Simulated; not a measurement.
# Cs2Y2Cd2Se6, a composed functional: a self-consistent calculation at fixed positions

Program: an electronic-structure code (development build), plane waves with its own PAW datasets. The cell is strained, with displaced atoms. It was generated, and needn't be a real material.

## Input

Lengths are in Å, energies in eV and positions fractional. Keys for the starting density, mixing and convergence are left out.

```yaml
crystal:
  lattice:
    - [4.339882, 0.000409, -0.002819]
    - [2.169178, -8.087478, -0.004808]
    - [0.007357, -0.004755, -11.311117]
  atoms:
    - { symbol: Cs, position: [0.762904, 0.492942, 0.751065] }
    - { symbol: Cs, position: [0.257509, 0.48294, 0.284293] }
    - { symbol: "Y", position: [0.928738, 0.99238, 0.982724] }
    - { symbol: "Y", position: [0.98686, 0.999186, 0.502408] }
    - { symbol: Cd, position: [0.45847, 0.068527, 0.746198] }
    - { symbol: Cd, position: [0.448452, 0.91097, 0.270038] }
    - { symbol: Se, position: [0.412104, 0.252423, 0.941985] }
    - { symbol: Se, position: [0.638123, 0.778598, 0.451802] }
    - { symbol: Se, position: [0.617717, 0.759173, 0.043306] }
    - { symbol: Se, position: [0.347243, 0.231459, 0.526948] }
    - { symbol: Se, position: [0.089952, 0.878255, 0.75127] }
    - { symbol: Se, position: [0.969446, 0.133062, 0.25093] }
kpoints:
  mp_grid: { grid: [4, 3, 2], shift: [0.5, 0.0, 0.0] }
magnetization:
  spin_polarized: false
scf:
  occupations: { method: cold, width: 0.1099 }
  lower_state_search: "off"
hamiltonian:
  pseudopotentials: { kind: paw }
  xc: { exchange: r2scan, correlation: pbe }
basis:
  ecutwfc: 500
```

## Result

- Free energy: -68509.2859 eV per cell, -5709.1072 eV per atom (its zero depends on the PAW datasets)
- Energy extrapolated to zero smearing: -68509.2859 eV per cell
- Valence electrons: 176
- k-points at the start of the run: 12
- Spin: not polarised

Electrons near each atom are the smooth valence density's integral over a sphere (radii in Å: Cs 1.40, Y 1.40, Cd 1.40, Se 1.40). The spheres may overlap, only waves up to 11 Å⁻¹ are summed, and the values aren't ionic charges.

| Atom | Electrons |
|---|---|
| Cs 1 | 6.70 |
| Cs 2 | 6.70 |
| Y 3 | 8.72 |
| Y 4 | 8.72 |
| Cd 5 | 18.74 |
| Cd 6 | 18.86 |
| Se 7 | 15.08 |
| Se 8 | 15.26 |
| Se 9 | 15.05 |
| Se 10 | 15.10 |
| Se 11 | 15.18 |
| Se 12 | 15.14 |

Long-wave Fourier components of the smooth valence density, as its integral over the cell times exp(-iG·r), in electrons:

| h k l | d, Å | Re | Im |
|---|---|---|---|
| 0 0 1 | 11.311 | -5.20 | 0.88 |
| 0 1 0 | 8.088 | 63.2 | 0.49 |
| 0 1 1 | 6.582 | 6.97 | 2.72 |
| 0 1 -1 | 6.576 | -16.1 | -1.32 |
| 0 0 2 | 5.656 | -10.2 | 13.7 |
| 0 1 2 | 4.637 | -16.7 | 2.49 |
| 0 1 -2 | 4.633 | -20.0 | -2.42 |
| 1 0 0 | 4.192 | -30.0 | -8.82 |
| 1 1 0 | 4.191 | -28.9 | -9.15 |
| 0 2 0 | 4.044 | -11.0 | 7.75 |
| 1 1 1 | 3.932 | -17.6 | 4.02 |
| 1 0 1 | 3.932 | 5.80 | 6.08 |
| 1 0 -1 | 3.929 | -10.9 | 8.03 |
| 1 1 -1 | 3.928 | 32.8 | 5.75 |

This state isn't known to be the ground state.
